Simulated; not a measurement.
# Zr2SeN2, revPBE: a self-consistent calculation at fixed positions

Program: an electronic-structure code (development build), plane waves with its own PAW datasets. The cell is a known structure type with other elements put in, then strained and with its atoms displaced. It was generated, and needn't be a real material.

## Input

Lengths are in Å, energies in eV and positions fractional. Keys for the starting density, mixing and convergence are left out.

```yaml
crystal:
  lattice:
    - [1.833532, 3.185196, -0.028002]
    - [-1.882317, 3.213362, 0.02142]
    - [-0.087904, -0.00676, 6.600285]
  atoms:
    - { symbol: Zr, position: [0.681398, 0.643975, 0.262498] }
    - { symbol: Zr, position: [0.353047, 0.291351, 0.705838] }
    - { symbol: Se, position: [0.007421, 0.020522, 0.993519] }
    - { symbol: "N", position: [0.651411, 0.665927, 0.623221] }
    - { symbol: "N", position: [0.37257, 0.29324, 0.360135] }
kpoints:
  mp_grid: { grid: [6, 6, 3], shift: [0.5, 0.5, 0.5] }
magnetization:
  spin_polarized: false
scf:
  occupations: { method: methfessel_paxton, width: 0.0105 }
  lower_state_search: "off"
hamiltonian:
  pseudopotentials: { kind: paw }
  xc: revpbe
basis:
  ecutwfc: 420
```

## Result

- Free energy: -14627.9758 eV per cell, -2925.5952 eV per atom (its zero depends on the PAW datasets)
- Energy extrapolated to zero smearing: -14627.9758 eV per cell
- Valence electrons: 50
- k-points at the start of the run: 54
- Spin: not polarised

Electrons near each atom are the smooth valence density's integral over a sphere (radii in Å: Zr 1.40, Se 1.40, N 1.02). The spheres may overlap, only waves up to 11 Å⁻¹ are summed, and the values aren't ionic charges.

| Atom | Electrons |
|---|---|
| Zr 1 | 10.05 |
| Zr 2 | 10.11 |
| Se 3 | 15.34 |
| N 4 | 4.89 |
| N 5 | 4.88 |

Long-wave Fourier components of the smooth valence density, as the integral over the cell of the density times exp(-iG·r), in electrons:

| h k l | d, Å | Re | Im |
|---|---|---|---|
| 0 0 1 | 6.598 | 4.69 | -0.09 |
| 0 0 2 | 3.299 | -1.03 | -1.55 |
| 0 1 0 | 3.234 | 2.90 | -3.01 |
| 1 1 0 | 3.199 | 1.05 | -2.83 |
| 1 0 0 | 3.191 | 0.20 | 0.53 |
| 0 1 1 | 2.929 | 18.4 | 1.81 |
| 1 0 -1 | 2.900 | 9.16 | -0.03 |
| 1 1 -1 | 2.881 | 18.4 | -2.33 |
| 0 1 -1 | 2.879 | 8.00 | -2.27 |
| 1 1 1 | 2.876 | 9.05 | -2.37 |
| 1 0 1 | 2.846 | 20.0 | -0.13 |
| 0 1 2 | 2.335 | 14.8 | 1.12 |
| 1 0 -2 | 2.322 | 11.5 | -2.45 |
| 1 1 -2 | 2.299 | 15.1 | -2.68 |

This state isn't known to be the ground state.
